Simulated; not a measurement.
# Ag5Ba2LaS6, BLYP: a self-consistent calculation at fixed positions

Program: an electronic-structure code (development build), plane waves with its own PAW datasets. The cell is a known structure type with other elements put in, at an estimated volume, with no exact symmetry. It was generated, and needn't be a real material.

## Input

Lengths are in Å, energies in eV and positions fractional. Keys for the starting density, mixing and convergence are left out.

```yaml
crystal:
  lattice:
    - [0.03597804, 4.223211, -0.0109391]
    - [7.16121506, -2.05244021, -0.0648844]
    - [1.08364304, 0.03690035, -11.42558766]
  atoms:
    - { symbol: Ag, position: [0.014337, 0.058103, 0.753957] }
    - { symbol: Ag, position: [0.970285, 0.952714, 0.247084] }
    - { symbol: Ag, position: [0.983417, 0.012742, 0.994838] }
    - { symbol: Ba, position: [0.241238, 0.520863, 0.303417] }
    - { symbol: Ba, position: [0.787832, 0.459473, 0.705047] }
    - { symbol: La, position: [0.500385, 0.004911, 0.488376] }
    - { symbol: S, position: [0.170908, 0.346944, 0.897946] }
    - { symbol: S, position: [0.839664, 0.674879, 0.093601] }
    - { symbol: S, position: [0.114898, 0.272689, 0.544617] }
    - { symbol: S, position: [0.870997, 0.732621, 0.44019] }
    - { symbol: Ag, position: [0.364402, 0.686018, 0.980064] }
    - { symbol: Ag, position: [0.700375, 0.288967, 0.052939] }
    - { symbol: S, position: [0.41834, 0.815496, 0.743436] }
    - { symbol: S, position: [0.597484, 0.168345, 0.262864] }
kpoints:
  mp_grid: { grid: [5, 3, 2], shift: [0.0, 0.0, 0.0] }
magnetization:
  spin_polarized: false
scf:
  occupations: { method: fermi_dirac }
  lower_state_search: "off"
hamiltonian:
  pseudopotentials: { kind: paw }
  xc: blyp
basis:
  ecutwfc: 420
```

## Result

- Free energy: -61688.9100 eV per cell, -4406.3507 eV per atom (its zero depends on the PAW datasets)
- Energy extrapolated to zero smearing: -61688.9096 eV per cell
- Valence electrons: 162
- k-points at the start of the run: 16
- Spin: not polarised

Electrons near each atom are the smooth valence density's integral over a sphere (radii in Å: Ag 1.40, Ba 1.40, La 1.40, S 1.32). The spheres may overlap, only waves up to 11 Å⁻¹ are summed, and the values aren't ionic charges.

| Atom | Electrons |
|---|---|
| Ag 1 | 17.99 |
| Ag 2 | 18.04 |
| Ag 3 | 18.04 |
| Ba 4 | 7.36 |
| Ba 5 | 7.38 |
| La 6 | 8.17 |
| S 7 | 5.34 |
| S 8 | 5.38 |
| S 9 | 5.39 |
| S 10 | 5.39 |
| Ag 11 | 18.07 |
| Ag 12 | 18.01 |
| S 13 | 5.25 |
| S 14 | 5.41 |

Long-wave Fourier components of the smooth valence density, as the integral over the cell of the density times exp(-iG·r), in electrons:

| h k l | d, Å | Re | Im |
|---|---|---|---|
| 0 0 1 | 11.414 | 37.1 | -3.90 |
| 0 1 0 | 7.140 | 30.8 | -3.94 |
| 0 1 1 | 6.358 | 5.67 | -1.06 |
| 0 1 -1 | 5.788 | -5.27 | 0.40 |
| 0 0 2 | 5.707 | 10.3 | -1.81 |
| 0 1 2 | 4.703 | -24.2 | 4.05 |
| 0 1 -2 | 4.247 | -2.46 | -0.17 |
| 1 0 0 | 4.067 | 28.7 | 6.33 |
| 1 -1 0 | 4.032 | 17.1 | 12.2 |
| 1 0 1 | 3.874 | 14.9 | 5.59 |
| 1 -1 -1 | 3.831 | 13.2 | 5.69 |
| 0 0 3 | 3.805 | 31.6 | -8.21 |
| 1 0 -1 | 3.790 | -5.20 | 2.00 |
| 1 -1 1 | 3.772 | -8.15 | 10.2 |

This state isn't known to be the ground state.
